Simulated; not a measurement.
# Pt4Hg2Se6, PBEsol: a self-consistent calculation at fixed positions

Program: an electronic-structure code (development build), plane waves with its own PAW datasets. The cell is a slab in vacuum. It was generated, and needn't be a real material.

## Input

Lengths are in Å, energies in eV and positions fractional. Keys for the starting density, mixing and convergence are left out.

```yaml
crystal:
  lattice:
    - [7.370367, 0.0, 0.0]
    - [0.08275, -9.065836, 0.0]
    - [0.0, 0.0, 12.714263]
  atoms:
    - { symbol: Pt, position: [0.013147, 0.234359, 0.227299] }
    - { symbol: Pt, position: [0.461172, 0.235905, 0.232737] }
    - { symbol: Pt, position: [0.002704, 0.581515, 0.067681] }
    - { symbol: Pt, position: [0.501189, 0.564173, 0.084146] }
    - { symbol: Hg, position: [0.352619, 0.58369, 0.266073] }
    - { symbol: Hg, position: [0.650542, 0.948214, 0.246646] }
    - { symbol: Se, position: [0.839156, 0.892254, 0.076515] }
    - { symbol: Se, position: [0.814381, 0.572931, 0.211062] }
    - { symbol: Se, position: [0.343043, 0.886989, 0.043231] }
    - { symbol: Se, position: [0.193386, 0.27055, 0.112689] }
    - { symbol: Se, position: [0.624238, 0.271923, 0.092506] }
    - { symbol: Se, position: [0.164041, 0.936099, 0.277592] }
kpoints:
  mp_grid: { grid: [3, 2, 1], shift: [0.0, 0.0, 0.0] }
magnetization:
  spin_polarized: false
scf:
  occupations: { method: gaussian, width: 0.0105 }
  lower_state_search: "off"
hamiltonian:
  pseudopotentials: { kind: paw }
  xc: pbesol
basis:
  ecutwfc: 420
```

## Result

- Free energy: -109401.6724 eV per cell, -9116.8060 eV per atom (its zero depends on the PAW datasets)
- Energy extrapolated to zero smearing: -109401.6718 eV per cell
- Valence electrons: 208
- k-points at the start of the run: 4
- Spin: not polarised

Electrons near each atom are the smooth valence density's integral over a sphere (radii in Å: Pt 1.40, Hg 1.40, Se 1.40). The spheres may overlap, only waves up to 11 Å⁻¹ are summed, and the values aren't ionic charges.

| Atom | Electrons |
|---|---|
| Pt 1 | 17.12 |
| Pt 2 | 16.98 |
| Pt 3 | 16.70 |
| Pt 4 | 16.62 |
| Hg 5 | 18.48 |
| Hg 6 | 18.44 |
| Se 7 | 14.61 |
| Se 8 | 14.84 |
| Se 9 | 14.50 |
| Se 10 | 15.60 |
| Se 11 | 15.06 |
| Se 12 | 14.51 |

Long-wave Fourier components of the smooth valence density, as the integral over the cell of the density times exp(-iG·r), in electrons:

| h k l | d, Å | Re | Im |
|---|---|---|---|
| 0 0 1 | 12.714 | 88.6 | -150 |
| 0 1 0 | 9.066 | -5.75 | -1.13 |
| 0 1 1 | 7.381 | -20.7 | 5.11 |
| 0 1 -1 | 7.381 | -1.89 | 0.43 |
| 1 0 0 | 7.370 | -13.5 | -7.70 |
| 1 0 1 | 6.376 | -8.56 | 14.1 |
| 1 0 -1 | 6.376 | 1.70 | -6.34 |
| 0 0 2 | 6.357 | -45.4 | -79.8 |
| 1 1 0 | 5.745 | -3.74 | 5.42 |
| 1 -1 0 | 5.693 | 9.27 | 0.11 |
| 1 1 1 | 5.235 | -3.25 | 6.87 |
| 1 1 -1 | 5.235 | -11.7 | 0.00 |
| 0 1 2 | 5.205 | -18.1 | 34.8 |
| 0 1 -2 | 5.205 | 4.83 | 0.63 |

This state isn't known to be the ground state.
